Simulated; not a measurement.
# AgAsSe2, a composed functional: a self-consistent calculation at fixed positions

Program: an electronic-structure code (development build), plane waves with its own PAW datasets. The cell matches entry 1509200 of the Crystallography Open Database, at 1.048 times its volume per atom.

## Input

Lengths are in Å, energies in eV and positions fractional. Keys for the starting density, mixing and convergence are left out.

```yaml
crystal:
  lattice:
    - [3.976376, 0.0, 0.0]
    - [-1.988188, 3.443643, 0.0]
    - [-1.988188, 1.147878, 6.898478]
  atoms:
    - { symbol: Ag, position: [0.5, 0.5, 0.5] }
    - { symbol: As, position: [0.0, 0.0, 0.0] }
    - { symbol: Se, position: [0.26, 0.74, 0.78] }
    - { symbol: Se, position: [0.74, 0.26, 0.22] }
kpoints:
  mp_grid: { grid: [5, 5, 3], shift: [0.5, 0.5, 0.0] }
magnetization:
  spin_polarized: false
scf:
  occupations: { method: fermi_dirac }
  lower_state_search: "off"
hamiltonian:
  pseudopotentials: { kind: paw }
  xc: { exchange: r2scan, correlation: pbe }
basis:
  ecutwfc: 500
```

## Result

- Free energy: -23422.8351 eV per cell, -5855.7088 eV per atom (its zero depends on the PAW datasets)
- Energy extrapolated to zero smearing: -23422.8343 eV per cell
- Valence electrons: 66
- k-points at the start of the run: 24
- Spin: not polarised

Electrons near each atom are the smooth valence density's integral over a sphere (radii in Å: Ag 1.40, As 1.40, Se 1.40). The spheres may overlap, only waves up to 11 Å⁻¹ are summed, and the values aren't ionic charges.

| Atom | Electrons |
|---|---|
| Ag 1 | 17.82 |
| As 2 | 13.64 |
| Se 3 | 14.95 |
| Se 4 | 14.95 |

Long-wave Fourier components of the smooth valence density, as its integral over the cell times exp(-iG·r), in electrons:

| h k l | d, Å | Re | Im |
|---|---|---|---|
| 0 0 1 | 6.899 | 1.72 | 0.00 |
| 0 0 2 | 3.449 | 2.63 | 0.00 |
| 0 1 0 | 3.397 | -4.50 | 0.00 |
| 1 0 0 | 3.397 | -4.50 | 0.00 |
| 1 -1 -1 | 3.397 | -4.51 | 0.00 |
| 0 1 1 | 3.268 | 1.11 | 0.00 |
| 1 0 -1 | 3.268 | 1.11 | 0.00 |
| 1 -1 0 | 3.268 | 1.10 | 0.00 |
| 0 1 -1 | 2.867 | 42.3 | 0.00 |
| 1 0 1 | 2.867 | 42.3 | 0.00 |
| 1 -1 -2 | 2.867 | 42.3 | 0.00 |
| 0 1 2 | 2.647 | -8.55 | 0.00 |
| 1 0 -2 | 2.647 | -8.55 | 0.00 |
| 1 -1 1 | 2.647 | -8.55 | 0.00 |

This state isn't known to be the ground state.
